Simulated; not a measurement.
# LiP2Cu2, PBEsol: a self-consistent calculation at fixed positions

Program: an electronic-structure code (development build), plane waves with its own PAW datasets. The cell is a known structure type with other elements put in, then strained and with its atoms displaced. It was generated, and needn't be a real material.

## Input

Lengths are in Å, energies in eV and positions fractional. Keys for the starting density, mixing and convergence are left out.

```yaml
crystal:
  lattice:
    - [-0.007554, 3.864138, -0.004029]
    - [3.838472, -0.007554, 0.023212]
    - [1.887085, 1.933217, -4.756786]
  atoms:
    - { symbol: Li, position: [0.042986, 0.007105, 0.915431] }
    - { symbol: P, position: [0.408346, 0.425173, 0.207652] }
    - { symbol: P, position: [0.635506, 0.604055, 0.769372] }
    - { symbol: Cu, position: [0.710902, 0.172108, 0.555488] }
    - { symbol: Cu, position: [0.265354, 0.73068, 0.527548] }
kpoints:
  mp_grid: { grid: [5, 5, 4], shift: [0.0, 0.5, 0.0] }
magnetization:
  spin_polarized: false
scf:
  occupations: { method: fermi_dirac }
  lower_state_search: "off"
hamiltonian:
  pseudopotentials: { kind: paw }
  xc: pbesol
basis:
  ecutwfc: 420
```

## Result

- Free energy: -14861.6944 eV per cell, -2972.3389 eV per atom (its zero depends on the PAW datasets)
- Energy extrapolated to zero smearing: -14861.6785 eV per cell
- Valence electrons: 51
- k-points at the start of the run: 51
- Spin: not polarised

Electrons near each atom are the smooth valence density's integral over a sphere (radii in Å: Li 1.40, P 1.39, Cu 1.40). The spheres may overlap, only waves up to 11 Å⁻¹ are summed, and the values aren't ionic charges.

| Atom | Electrons |
|---|---|
| Li 1 | 2.74 |
| P 2 | 4.76 |
| P 3 | 5.33 |
| Cu 4 | 19.08 |
| Cu 5 | 19.01 |

Long-wave Fourier components of the smooth valence density, as its integral over the cell times exp(-iG·r), in electrons:

| h k l | d, Å | Re | Im |
|---|---|---|---|
| 0 0 1 | 4.766 | -29.2 | 9.95 |
| 1 0 1 | 3.584 | 0.67 | 0.30 |
| 1 0 0 | 3.579 | -7.00 | -0.44 |
| 0 1 0 | 3.575 | 3.40 | 2.03 |
| 0 1 1 | 3.546 | -4.52 | 0.89 |
| 1 -1 0 | 2.728 | -22.6 | 5.86 |
| 1 1 1 | 2.718 | -22.2 | -3.24 |
| 0 1 -1 | 2.462 | -3.88 | -4.85 |
| 1 0 2 | 2.457 | 2.14 | 1.13 |
| 1 0 -1 | 2.452 | 8.43 | 0.84 |
| 0 1 2 | 2.433 | 2.16 | 1.40 |
| 0 0 2 | 2.383 | 20.8 | -11.5 |
| 1 -1 1 | 2.378 | 24.6 | -11.6 |
| 1 1 0 | 2.368 | 24.2 | 8.30 |

This state isn't known to be the ground state.
